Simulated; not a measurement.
# Mg7O8, PBE: a self-consistent calculation at fixed positions

Program: an electronic-structure code (development build), plane waves with its own PAW datasets. The cell is a crystal's, with a point defect. It was generated, and needn't be a real material.

## Input

Lengths are in Å, energies in eV and positions fractional. Keys for the starting density, mixing and convergence are left out.

```yaml
crystal:
  lattice:
    - [0.0, 4.21291583, 4.21291583]
    - [4.21291583, 0.0, 4.21291583]
    - [4.21291583, 4.21291583, 0.0]
  atoms:
    - { symbol: Mg, position: [0.0, 0.0, 0.5] }
    - { symbol: Mg, position: [0.0, 0.5, 0.0] }
    - { symbol: Mg, position: [0.0, 0.5, 0.5] }
    - { symbol: Mg, position: [0.5, 0.0, 0.0] }
    - { symbol: Mg, position: [0.5, 0.0, 0.5] }
    - { symbol: Mg, position: [0.5, 0.5, 0.0] }
    - { symbol: Mg, position: [0.5, 0.5, 0.5] }
    - { symbol: O, position: [0.25, 0.25, 0.25] }
    - { symbol: O, position: [0.26439838, 0.26439838, 0.73560162], spin: 0.3333 }
    - { symbol: O, position: [0.26439838, 0.73560162, 0.26439838], spin: 0.3333 }
    - { symbol: O, position: [0.26439838, 0.73560162, 0.73560162], spin: 0.3333 }
    - { symbol: O, position: [0.73560162, 0.26439838, 0.26439838], spin: 0.3333 }
    - { symbol: O, position: [0.73560162, 0.26439838, 0.73560162], spin: 0.3333 }
    - { symbol: O, position: [0.73560162, 0.73560162, 0.26439838], spin: 0.3333 }
    - { symbol: O, position: [0.75, 0.75, 0.75] }
kpoints:
  mp_grid: { grid: [4, 4, 4], shift: [0.0, 0.0, 0.0] }
magnetization:
  spin_polarized: true
scf:
  occupations: { method: fermi_dirac, width: 0.0114 }
hamiltonian:
  pseudopotentials: { kind: paw }
  xc: pbe
basis:
  ecutwfc: 420
```

## Result

- Free energy: -18020.9325 eV per cell, -1201.3955 eV per atom (its zero depends on the PAW datasets)
- Energy extrapolated to zero smearing: -18020.9292 eV per cell
- Valence electrons: 118
- k-points at the start of the run: 8
- Spin: collinear
- Total spin moment of the cell: about 2.0 μB

Electrons near each atom are the smooth valence density's integral over a sphere (radii in Å: Mg 1.40, O 0.95). The spheres may overlap, only waves up to 11 Å⁻¹ are summed, and the values aren't ionic charges. The spin moments are the program's own, from other spheres that don't overlap.

| Atom | Electrons | Spin moment, μB |
|---|---|---|
| Mg 1 | 9.67 | 0.00 |
| Mg 2 | 9.67 | 0.00 |
| Mg 3 | 9.67 | 0.00 |
| Mg 4 | 9.67 | 0.00 |
| Mg 5 | 9.67 | 0.00 |
| Mg 6 | 9.67 | 0.00 |
| Mg 7 | 10.44 | 0.01 |
| O 8 | 5.78 | 0.05 |
| O 9 | 5.69 | 0.28 |
| O 10 | 5.69 | 0.28 |
| O 11 | 5.69 | 0.28 |
| O 12 | 5.69 | 0.28 |
| O 13 | 5.69 | 0.28 |
| O 14 | 5.69 | 0.28 |
| O 15 | 5.78 | 0.05 |

Long-wave Fourier components of the smooth valence density, as the integral over the cell of the density times exp(-iG·r), in electrons:

| h k l | d, Å | Re | Im |
|---|---|---|---|
| 0 0 1 | 4.865 | -11.4 | 0.00 |
| 0 1 0 | 4.865 | -11.4 | 0.00 |
| 1 0 0 | 4.865 | -11.4 | 0.00 |
| 1 1 1 | 4.865 | -11.4 | 0.00 |
| 0 1 1 | 4.213 | -7.87 | 0.00 |
| 1 0 1 | 4.213 | -7.87 | 0.00 |
| 1 1 0 | 4.213 | -7.87 | 0.00 |
| 1 2 1 | 2.979 | -6.67 | 0.00 |
| 2 1 1 | 2.979 | -6.67 | 0.00 |
| 0 1 -1 | 2.979 | -6.67 | 0.00 |
| 1 0 -1 | 2.979 | -6.67 | 0.00 |
| 1 1 2 | 2.979 | -6.67 | 0.00 |
| 1 -1 0 | 2.979 | -6.67 | 0.00 |
| 0 1 2 | 2.541 | -5.83 | 0.00 |

This state isn't known to be the ground state.
